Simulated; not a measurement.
# RbH, r2SCAN: a self-consistent calculation at fixed positions

Program: an electronic-structure code (development build), plane waves with its own PAW datasets. The cell is a known structure type with other elements put in, then strained and with its atoms displaced. It was generated, and needn't be a real material.

## Input

Lengths are in Å, energies in eV and positions fractional. Keys for the starting density, mixing and convergence are left out.

```yaml
crystal:
  lattice:
    - [-0.008429, 3.078347, 3.05079]
    - [2.932724, -0.056521, 3.098882]
    - [2.911496, 3.105211, -0.035293]
  atoms:
    - { symbol: Rb, position: [0.995482, 0.968126, 0.042384] }
    - { symbol: H, position: [0.498774, 0.502078, 0.494114] }
kpoints:
  mp_grid: { grid: [5, 5, 5], shift: [0.5, 0.5, 0.5] }
magnetization:
  spin_polarized: false
scf:
  occupations: { method: fermi_dirac, width: 0.0422 }
  lower_state_search: "off"
hamiltonian:
  pseudopotentials: { kind: paw }
  xc: r2scan
basis:
  ecutwfc: 500
```

## Result

- Free energy: -3294.4346 eV per cell, -1647.2173 eV per atom (its zero depends on the PAW datasets)
- Energy extrapolated to zero smearing: -3294.4346 eV per cell
- Valence electrons: 10
- k-points at the start of the run: 63
- Spin: not polarised

Electrons near each atom are the smooth valence density's integral over a sphere (radii in Å: Rb 1.40, H 0.66). The spheres may overlap, only waves up to 11 Å⁻¹ are summed, and the values aren't ionic charges.

| Atom | Electrons |
|---|---|
| Rb 1 | 7.46 |
| H 2 | 0.60 |

Long-wave Fourier components of the smooth valence density, as the integral over the cell of the density times exp(-iG·r), in electrons:

| h k l | d, Å | Re | Im |
|---|---|---|---|
| 0 1 0 | 3.560 | 3.96 | 1.02 |
| 0 0 1 | 3.526 | 3.85 | -1.35 |
| 1 0 0 | 3.489 | 3.99 | 0.13 |
| 1 1 1 | 3.476 | 3.97 | -0.21 |
| 1 0 1 | 3.119 | 5.18 | -1.00 |
| 1 1 0 | 3.092 | 5.14 | 0.98 |
| 0 1 1 | 2.926 | 4.90 | -0.25 |
| 0 1 -1 | 2.226 | 2.73 | 1.08 |
| 2 1 1 | 2.167 | 2.81 | 0.00 |
| 1 -1 0 | 2.144 | 2.71 | -0.37 |
| 1 2 1 | 2.130 | 2.67 | 0.36 |
| 1 1 2 | 2.124 | 2.58 | -0.62 |
| 1 0 -1 | 2.121 | 2.57 | 0.62 |
| 1 -1 1 | 1.888 | 1.00 | -0.67 |

This state isn't known to be the ground state.
